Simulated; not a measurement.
# Cu4Si2NiS7, LDA: a self-consistent calculation at fixed positions

Program: an electronic-structure code (development build), plane waves with its own PAW datasets. The cell is a crystal's, with a point defect. It was generated, and needn't be a real material.

## Input

Lengths are in Å, energies in eV and positions fractional. Keys for the starting density, mixing and convergence are left out.

```yaml
crystal:
  lattice:
    - [0.038267, 5.342849, 0.00515]
    - [5.904134, -2.629826, 0.020757]
    - [1.236928, 0.001093, -8.073958]
  atoms:
    - { symbol: Cu, position: [0.707879, 0.420827, 0.82917] }
    - { symbol: Cu, position: [0.32746, 0.570769, 0.153943] }
    - { symbol: Si, position: [0.008825, 0.032466, 0.985742] }
    - { symbol: Cu, position: [0.1637, 0.273667, 0.566808] }
    - { symbol: Cu, position: [0.874667, 0.688771, 0.430024] }
    - { symbol: Si, position: [0.418054, 0.85805, 0.72219] }
    - { symbol: Ni, position: [0.594982, 0.146918, 0.279744] }
    - { symbol: S, position: [0.069698, 0.586893, 0.62118] }
    - { symbol: S, position: [0.488254, 0.441848, 0.337256] }
    - { symbol: S, position: [0.383727, 0.166296, 0.792813] }
    - { symbol: S, position: [0.192065, 0.879054, 0.198577] }
    - { symbol: S, position: [0.624831, 0.719476, 0.918667] }
    - { symbol: S, position: [0.89232, 0.272705, 0.091042] }
    - { symbol: S, position: [0.699029, 0.985438, 0.479443] }
kpoints:
  mp_grid: { grid: [4, 3, 3], shift: [0.5, 0.0, 0.5] }
magnetization:
  spin_polarized: false
scf:
  occupations: { method: fermi_dirac, width: 0.0366 }
  lower_state_search: "off"
hamiltonian:
  pseudopotentials: { kind: paw }
  xc: lda
basis:
  ecutwfc: 420
```

## Result

- Free energy: -39303.2171 eV per cell, -2807.3726 eV per atom (its zero depends on the PAW datasets)
- Energy extrapolated to zero smearing: -39303.1960 eV per cell
- Valence electrons: 144
- k-points at the start of the run: 18
- Spin: not polarised

Electrons near each atom are the smooth valence density's integral over a sphere (radii in Å: Cu 1.40, Si 1.40, Ni 1.38, S 1.32). The spheres may overlap, only waves up to 11 Å⁻¹ are summed, and the values aren't ionic charges.

| Atom | Electrons |
|---|---|
| Cu 1 | 19.06 |
| Cu 2 | 18.97 |
| Si 3 | 3.46 |
| Cu 4 | 18.49 |
| Cu 5 | 18.89 |
| Si 6 | 3.55 |
| Ni 7 | 18.27 |
| S 8 | 5.57 |
| S 9 | 5.64 |
| S 10 | 5.84 |
| S 11 | 5.34 |
| S 12 | 5.42 |
| S 13 | 5.57 |
| S 14 | 5.50 |

Long-wave Fourier components of the smooth valence density, as its integral over the cell times exp(-iG·r), in electrons:

| h k l | d, Å | Re | Im |
|---|---|---|---|
| 0 0 1 | 8.079 | -14.4 | -14.6 |
| 0 1 0 | 5.858 | -25.6 | -13.3 |
| 0 1 1 | 5.115 | 4.99 | -5.57 |
| 1 0 0 | 4.887 | -7.75 | 7.37 |
| 1 -1 0 | 4.835 | 0.01 | -8.59 |
| 0 1 -1 | 4.441 | -18.2 | 9.03 |
| 1 0 1 | 4.297 | -24.8 | 11.3 |
| 1 -1 -1 | 4.268 | -23.7 | -4.79 |
| 1 0 -1 | 4.075 | -14.0 | -10.6 |
| 0 0 2 | 4.039 | -8.12 | 3.99 |
| 1 -1 1 | 4.039 | -0.47 | 16.6 |
| 0 1 2 | 3.582 | -5.33 | 14.1 |
| 1 0 2 | 3.209 | -16.9 | -12.5 |
| 1 -1 -2 | 3.200 | -19.4 | 15.2 |

This state isn't known to be the ground state.
